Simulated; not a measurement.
# CoFe, r2SCAN +U with spin-orbit coupling: a self-consistent calculation at fixed positions

Program: an electronic-structure code (development build), plane waves with its own PAW datasets. The cell is a known structure type with other elements put in, at an estimated volume. It was generated, and needn't be a real material.

## Input

Lengths are in Å, energies in eV and positions fractional. Keys for the starting density, mixing and convergence are left out.

```yaml
crystal:
  lattice:
    - [2.792933, 0.0, 0.0]
    - [0.0, 2.792933, 0.0]
    - [0.0, 0.0, 2.792933]
  atoms:
    - { symbol: Co, position: [0.5, 0.5, 0.5], spin: 3, spin_axis: [-0.03345, 0.68236, -0.73025] }
    - { symbol: Fe, position: [0.0, 0.0, 0.0], spin: 4, spin_axis: [-0.03345, 0.68236, -0.73025] }
kpoints:
  mp_grid: { grid: [6, 6, 6], shift: [0.5, 0.5, 0.5] }
magnetization:
  noncollinear: true
  spin_orbit: true
scf:
  occupations: { method: fermi_dirac }
hamiltonian:
  pseudopotentials: { kind: paw_fr }
  xc: r2scan
  hubbard:
    projectors: all-electron-ortho-atomic
    sites:
      - { species: Co, l: d, u_eff: 1.37 }
      - { species: Fe, l: d, u_eff: 5.49 }
basis:
  ecutwfc: 500
```

## Result

- Free energy: -9611.4291 eV per cell, -4805.7146 eV per atom (its zero depends on the PAW datasets)
- Energy extrapolated to zero smearing: -9611.4221 eV per cell
- Valence electrons: 33
- k-points at the start of the run: 108
- Spin: spinor wavefunctions
- Total spin moment of the cell: about (-0.2, 3.2, -3.4) μB

Electrons near each atom are the smooth valence density's integral over a sphere (radii in Å: Co 1.39, Fe 1.40). The spheres may overlap, only waves up to 11 Å⁻¹ are summed, and the values aren't ionic charges. The spin moments are the program's own, under a smooth weight round each atom that overlaps its neighbours', so an atom can show some of a neighbour's spin and they needn't add up to the total.

| Atom | Electrons | Spin moment (x, y, z), μB |
|---|---|---|
| Co 1 | 17.09 | -0.06, 1.15, -1.23 |
| Fe 2 | 15.92 | -0.10, 2.11, -2.25 |

Eigenvalues of the Hubbard occupation matrices (spin and orbital together):

- Co 1 3d: 0.36 0.36 0.71 0.81 0.81 0.97 0.97 0.97 0.97 0.97
- Fe 2 3d: 0.13 0.13 0.31 0.31 0.71 0.98 0.99 0.99 0.99 0.99

Long-wave Fourier components of the smooth valence density, as its integral over the cell times exp(-iG·r), in electrons:

| h k l | d, Å | Re | Im |
|---|---|---|---|
| 0 0 1 | 2.793 | -1.25 | 0.00 |
| 0 1 0 | 2.793 | -1.25 | 0.00 |
| 1 0 0 | 2.793 | -1.25 | 0.00 |
| 0 1 1 | 1.975 | 17.7 | 0.00 |
| 0 1 -1 | 1.975 | 17.7 | 0.00 |
| 1 0 1 | 1.975 | 17.7 | 0.00 |
| 1 0 -1 | 1.975 | 17.7 | 0.00 |
| 1 1 0 | 1.975 | 17.7 | 0.00 |
| 1 -1 0 | 1.975 | 17.7 | 0.00 |
| 1 1 1 | 1.613 | -1.10 | 0.00 |
| 1 1 -1 | 1.613 | -1.10 | 0.00 |
| 1 -1 1 | 1.613 | -1.10 | 0.00 |
| 1 -1 -1 | 1.613 | -1.21 | 0.00 |
| 0 0 2 | 1.397 | 11.7 | 0.00 |

This state isn't known to be the ground state.
